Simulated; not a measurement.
# WSe2Li, r2SCAN0: a self-consistent calculation at fixed positions

Program: an electronic-structure code (development build), plane waves with its own PAW datasets. The cell is a known structure type with other elements put in, at an estimated volume. It was generated, and needn't be a real material.

## Input

Lengths are in Å, energies in eV and positions fractional. Keys for the starting density, mixing and convergence are left out.

```yaml
crystal:
  lattice:
    - [3.603845, 0.0, 0.0]
    - [-1.801922, 3.121023, 0.0]
    - [0.0, 0.0, 6.02657]
  atoms:
    - { symbol: W, position: [0.0, 0.0, 0.0] }
    - { symbol: Se, position: [0.3333, 0.6667, 0.25] }
    - { symbol: Se, position: [0.6667, 0.3333, 0.75] }
    - { symbol: Li, position: [0.0, 0.0, 0.5] }
kpoints:
  mp_grid: { grid: [4, 4, 2], shift: [0, 0, 0] }
magnetization:
  spin_polarized: false
scf:
  occupations: { method: fermi_dirac, width: 0.0412 }
hamiltonian:
  pseudopotentials: { kind: paw }
  xc: r2scan0
basis:
  ecutwfc: 500
```

## Result

The hybrid ran on the mesh above. Its free energy and density were then corrected to a 6×6×3 mesh, by adding the change that an r2SCAN run showed between the two meshes.

- Free energy: -21554.6775 eV per cell, -5388.6694 eV per atom (its zero depends on the PAW datasets)
- Valence electrons: 49
- k-points at the start of the run: 14
- Spin: not polarised

Electrons near each atom are the smooth valence density's integral over a sphere (radii in Å: W 1.40, Se 1.40, Li 1.40). The spheres may overlap, only waves up to 11 Å⁻¹ are summed, and the values aren't ionic charges.

| Atom | Electrons |
|---|---|
| W 1 | 12.43 |
| Se 2 | 15.36 |
| Se 3 | 15.36 |
| Li 4 | 3.05 |

Long-wave Fourier components of the smooth valence density, as its integral over the cell times exp(-iG·r), in electrons:

| h k l | d, Å | Re | Im |
|---|---|---|---|
| 0 0 1 | 6.027 | 9.15 | 0.00 |
| 1 0 0 | 3.121 | -1.63 | 0.00 |
| 0 1 0 | 3.121 | -1.63 | 0.00 |
| 1 -1 0 | 3.121 | -1.64 | 0.00 |
| 0 0 2 | 3.013 | -12.8 | 0.00 |
| 1 0 1 | 2.771 | -13.0 | 0.00 |
| 1 0 -1 | 2.771 | 22.7 | 0.00 |
| 0 1 1 | 2.771 | 22.7 | 0.00 |
| 0 1 -1 | 2.771 | -13.0 | 0.00 |
| 1 -1 1 | 2.771 | 22.7 | 0.00 |
| 1 -1 -1 | 2.771 | -13.0 | 0.00 |
| 1 0 2 | 2.168 | 14.5 | 0.00 |
| 1 0 -2 | 2.168 | 14.3 | 0.00 |
| 0 1 2 | 2.168 | 14.3 | 0.00 |

This state isn't known to be the ground state.
